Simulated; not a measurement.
# AuLu, PBE: a self-consistent calculation at fixed positions

Program: an electronic-structure code (development build), plane waves with its own PAW datasets. The cell is a known structure type with other elements put in, then strained and with its atoms displaced. It was generated, and needn't be a real material.

## Input

Lengths are in Å, energies in eV and positions fractional. Keys for the starting density, mixing and convergence are left out.

```yaml
crystal:
  lattice:
    - [3.416755, -0.013325, -0.009034]
    - [-0.013325, 3.38174, -0.064841]
    - [-0.009034, -0.064841, 3.388464]
  atoms:
    - { symbol: Au, position: [0.051047, 0.94624, 0.01479] }
    - { symbol: Lu, position: [0.481069, 0.357541, 0.591405] }
kpoints:
  mp_grid: { grid: [5, 5, 5], shift: [0.0, 0.0, 0.5] }
magnetization:
  spin_polarized: false
scf:
  occupations: { method: fermi_dirac, width: 0.0811 }
  lower_state_search: "off"
hamiltonian:
  pseudopotentials: { kind: paw }
  xc: pbe
basis:
  ecutwfc: 420
```

## Result

- Free energy: -27882.7137 eV per cell, -13941.3568 eV per atom (its zero depends on the PAW datasets)
- Energy extrapolated to zero smearing: -27882.7051 eV per cell
- Valence electrons: 44
- k-points at the start of the run: 63
- Spin: not polarised

Electrons near each atom are the smooth valence density's integral over a sphere (radii in Å: Au 1.40, Lu 1.40). The spheres may overlap, only waves up to 11 Å⁻¹ are summed, and the values aren't ionic charges.

| Atom | Electrons |
|---|---|
| Au 1 | 18.13 |
| Lu 2 | 23.16 |

Long-wave Fourier components of the smooth valence density, as its integral over the cell times exp(-iG·r), in electrons:

| h k l | d, Å | Re | Im |
|---|---|---|---|
| 1 0 0 | 3.417 | -5.98 | -6.33 |
| 0 0 1 | 3.387 | -2.52 | 8.81 |
| 0 1 0 | 3.380 | 0.73 | -10.1 |
| 0 1 -1 | 2.439 | 10.0 | 18.7 |
| 1 -1 0 | 2.413 | 17.9 | -16.0 |
| 1 0 -1 | 2.412 | 20.4 | 7.36 |
| 1 0 1 | 2.399 | 21.6 | -10.2 |
| 1 1 0 | 2.393 | 16.9 | 12.6 |
| 0 1 1 | 2.348 | 22.4 | 6.73 |
| 1 -1 1 | 1.987 | 2.26 | 7.54 |
| 1 1 -1 | 1.984 | 6.98 | -11.8 |
| 1 -1 -1 | 1.944 | -6.41 | -1.08 |
| 1 1 1 | 1.927 | -4.49 | -5.64 |
| 2 0 0 | 1.708 | 14.2 | -0.67 |

This state isn't known to be the ground state.
